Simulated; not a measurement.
# CoS4Ir2Ge, r2SCAN: a self-consistent calculation at fixed positions

Program: an electronic-structure code (development build), plane waves with its own PAW datasets. The cell is a known structure type with other elements put in, then strained and with its atoms displaced. It was generated, and needn't be a real material.

## Input

Lengths are in Å, energies in eV and positions fractional. Keys for the starting density, mixing and convergence are left out.

```yaml
crystal:
  lattice:
    - [-0.055147, 5.215519, 0.091015]
    - [5.263591, -0.055147, 0.017748]
    - [2.586676, 2.490207, -5.259694]
  atoms:
    - { symbol: Co, position: [0.992145, 0.996782, 0.005345], spin: 3.0 }
    - { symbol: S, position: [0.385251, 0.384185, 0.71696], spin: 0.0 }
    - { symbol: S, position: [0.594228, 0.111913, 0.296063], spin: 0.0 }
    - { symbol: S, position: [0.902658, 0.899467, 0.726062], spin: 0.0 }
    - { symbol: S, position: [0.11277, 0.619015, 0.262223], spin: 0.0 }
    - { symbol: Ir, position: [0.745415, 0.256155, 0.520133], spin: 1.0 }
    - { symbol: Ir, position: [0.246301, 0.764306, 0.508667], spin: 1.0 }
    - { symbol: Ge, position: [0.505859, 0.472805, 0.002043], spin: 0.0 }
kpoints:
  mp_grid: { grid: [4, 4, 4], shift: [0.0, 0.5, 0.5] }
magnetization:
  spin_polarized: true
scf:
  occupations: { method: fermi_dirac }
hamiltonian:
  pseudopotentials: { kind: paw }
  xc: r2scan
basis:
  ecutwfc: 500
```

## Result

- Free energy: -36954.7924 eV per cell, -4619.3490 eV per atom (its zero depends on the PAW datasets)
- Energy extrapolated to zero smearing: -36954.7259 eV per cell
- Valence electrons: 89
- k-points at the start of the run: 32
- Spin: collinear
- Total spin moment of the cell: about 2.4 μB

Electrons near each atom are the smooth valence density's integral over a sphere (radii in Å: Co 1.39, S 1.32, Ir 1.40, Ge 1.40). The spheres may overlap, only waves up to 11 Å⁻¹ are summed, and the values aren't ionic charges. The spin moments are the program's own, from other spheres that don't overlap.

| Atom | Electrons | Spin moment, μB |
|---|---|---|
| Co 1 | 16.49 | 2.05 |
| S 2 | 5.91 | 0.02 |
| S 3 | 5.93 | 0.02 |
| S 4 | 5.92 | 0.02 |
| S 5 | 5.70 | 0.02 |
| Ir 6 | 16.59 | 0.03 |
| Ir 7 | 16.59 | 0.03 |
| Ge 8 | 13.00 | 0.01 |

Long-wave Fourier components of the smooth valence density, as its integral over the cell times exp(-iG·r), in electrons:

| h k l | d, Å | Re | Im |
|---|---|---|---|
| 0 0 1 | 5.312 | -4.16 | 1.97 |
| 1 0 0 | 4.745 | 3.03 | 0.39 |
| 0 1 0 | 4.729 | 4.39 | -1.86 |
| 0 1 1 | 4.702 | 3.53 | -0.98 |
| 1 0 1 | 4.617 | 3.00 | 1.07 |
| 1 -1 0 | 3.743 | 0.54 | -4.59 |
| 1 1 1 | 3.665 | 0.98 | 5.19 |
| 1 -1 -1 | 3.088 | 42.7 | -7.90 |
| 1 1 0 | 3.058 | 42.7 | 11.7 |
| 1 -1 1 | 3.032 | 41.8 | 8.23 |
| 1 0 -1 | 2.977 | 4.29 | 0.91 |
| 1 1 2 | 2.976 | 41.0 | -13.2 |
| 0 1 -1 | 2.948 | 1.23 | -0.82 |
| 0 1 2 | 2.928 | 2.52 | -1.01 |

This state isn't known to be the ground state.
